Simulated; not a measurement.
# AsF3, BLYP: a self-consistent calculation at fixed positions

Program: an electronic-structure code (development build), plane waves with its own PAW datasets. The system is an isolated atom, molecule or cluster in a periodic box.

## Input

Lengths are in Å, energies in eV and positions fractional. Keys for the starting density, mixing and convergence are left out.

```yaml
crystal:
  lattice:
    - [12.804809, 0.0, 0.0]
    - [0.0, 13.011429, 0.0]
    - [0.0, 0.0, 10.515315]
  atoms:
    - { symbol: As, position: [0.470623979, 0.493584868, 0.503232921] }
    - { symbol: F, position: [0.416200247, 0.610120278, 0.517571052] }
    - { symbol: F, position: [0.396170859, 0.389879722, 0.482428948] }
    - { symbol: F, position: [0.603829141, 0.483702922, 0.491039523] }
kpoints:
  mp_grid: { grid: [1, 1, 1], shift: [0.0, 0.0, 0.0] }
magnetization:
  spin_polarized: false
scf:
  occupations: { method: fermi_dirac }
  lower_state_search: "off"
hamiltonian:
  pseudopotentials: { kind: paw }
  xc: blyp
basis:
  ecutwfc: 420
```

## Result

- Free energy: -7296.3757 eV per cell, -1824.0939 eV per atom (its zero depends on the PAW datasets)
- Energy extrapolated to zero smearing: -7296.3754 eV per cell
- Valence electrons: 36
- k-points at the start of the run: 1
- Spin: not polarised

Electrons near each atom are the smooth valence density's integral over a sphere (radii in Å: As 1.40, F 0.96). The spheres may overlap, only waves up to 11 Å⁻¹ are summed, and the values aren't ionic charges.

| Atom | Electrons |
|---|---|
| As 1 | 16.02 |
| F 2 | 6.77 |
| F 3 | 6.78 |
| F 4 | 6.74 |

Long-wave Fourier components of the smooth valence density, as its integral over the cell times exp(-iG·r), in electrons:

| h k l | d, Å | Re | Im |
|---|---|---|---|
| 0 1 0 | 13.011 | -32.0 | -1.29 |
| 1 0 0 | 12.805 | -31.1 | -6.11 |
| 0 0 1 | 10.515 | -34.8 | -0.08 |
| 1 1 0 | 9.127 | 27.7 | 5.01 |
| 1 -1 0 | 9.127 | 27.9 | 3.42 |
| 0 1 1 | 8.178 | 29.9 | 1.33 |
| 0 1 -1 | 8.178 | 32.0 | 1.17 |
| 1 0 1 | 8.126 | 30.4 | 5.84 |
| 1 0 -1 | 8.126 | 29.9 | 5.94 |
| 1 1 1 | 6.893 | -26.2 | -4.28 |
| 1 1 -1 | 6.893 | -27.4 | -5.38 |
| 1 -1 1 | 6.893 | -28.1 | -3.76 |
| 1 -1 -1 | 6.893 | -26.0 | -2.82 |
| 0 2 0 | 6.506 | 22.1 | 2.44 |

This state isn't known to be the ground state.
